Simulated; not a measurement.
# Ge4O8, PBE: a self-consistent calculation at fixed positions

Program: an electronic-structure code (development build), plane waves with its own PAW datasets. The cell is strained, with displaced atoms. It was generated, and needn't be a real material.

## Input

Lengths are in Å, energies in eV and positions fractional. Keys for the starting density, mixing and convergence are left out.

```yaml
crystal:
  lattice:
    - [4.38349, -0.010125, -0.041988]
    - [-0.037449, 4.405547, 2.952689]
    - [-0.017198, -4.32253, 2.825115]
  atoms:
    - { symbol: Ge, position: [0.992988, 0.999363, 0.995415] }
    - { symbol: Ge, position: [0.99604, 0.50886, 0.498005] }
    - { symbol: Ge, position: [0.494042, 0.495918, 0.991616] }
    - { symbol: Ge, position: [0.5085, 0.005923, 0.510485] }
    - { symbol: O, position: [0.310061, 0.649421, 0.346005] }
    - { symbol: O, position: [0.312332, 0.150226, 0.850929] }
    - { symbol: O, position: [0.19614, 0.16566, 0.352084] }
    - { symbol: O, position: [0.204918, 0.641829, 0.837035] }
    - { symbol: O, position: [0.689968, 0.848234, 0.150423] }
    - { symbol: O, position: [0.697728, 0.335195, 0.645314] }
    - { symbol: O, position: [0.814537, 0.351497, 0.154128] }
    - { symbol: O, position: [0.800346, 0.840329, 0.652431] }
kpoints:
  mp_grid: { grid: [4, 4, 4], shift: [0.0, 0.0, 0.0] }
magnetization:
  spin_polarized: false
scf:
  occupations: { method: fermi_dirac }
  lower_state_search: "off"
hamiltonian:
  pseudopotentials: { kind: paw }
  xc: pbe
basis:
  ecutwfc: 420
```

## Result

- Free energy: -21717.9855 eV per cell, -1809.8321 eV per atom (its zero depends on the PAW datasets)
- Energy extrapolated to zero smearing: -21717.9855 eV per cell
- Valence electrons: 104
- k-points at the start of the run: 36
- Spin: not polarised

Electrons near each atom are the smooth valence density's integral over a sphere (radii in Å: Ge 1.40, O 0.95). The spheres may overlap, only waves up to 11 Å⁻¹ are summed, and the values aren't ionic charges.

| Atom | Electrons |
|---|---|
| Ge 1 | 14.38 |
| Ge 2 | 14.77 |
| Ge 3 | 14.56 |
| Ge 4 | 14.63 |
| O 5 | 5.84 |
| O 6 | 5.87 |
| O 7 | 5.81 |
| O 8 | 5.86 |
| O 9 | 5.83 |
| O 10 | 5.88 |
| O 11 | 5.85 |
| O 12 | 5.88 |

Long-wave Fourier components of the smooth valence density, as the integral over the cell of the density times exp(-iG·r), in electrons:

| h k l | d, Å | Re | Im |
|---|---|---|---|
| 0 1 0 | 4.881 | -0.63 | -0.57 |
| 0 0 1 | 4.753 | -0.48 | 1.54 |
| 1 0 0 | 4.383 | -0.65 | 0.83 |
| 0 1 -1 | 4.363 | 0.55 | -1.15 |
| 1 -1 0 | 3.291 | -0.27 | 1.24 |
| 1 0 -1 | 3.244 | -0.34 | 0.55 |
| 1 1 0 | 3.232 | -0.93 | 2.37 |
| 1 0 1 | 3.201 | -0.13 | -2.03 |
| 1 -1 1 | 3.099 | 42.5 | 1.08 |
| 1 1 -1 | 3.086 | 42.6 | -0.92 |
| 0 1 1 | 2.888 | 0.10 | 0.67 |
| 0 2 -1 | 2.628 | 0.54 | 1.13 |
| 0 1 -2 | 2.568 | 0.09 | 1.27 |
| 0 2 0 | 2.441 | 22.7 | -1.31 |

This state isn't known to be the ground state.
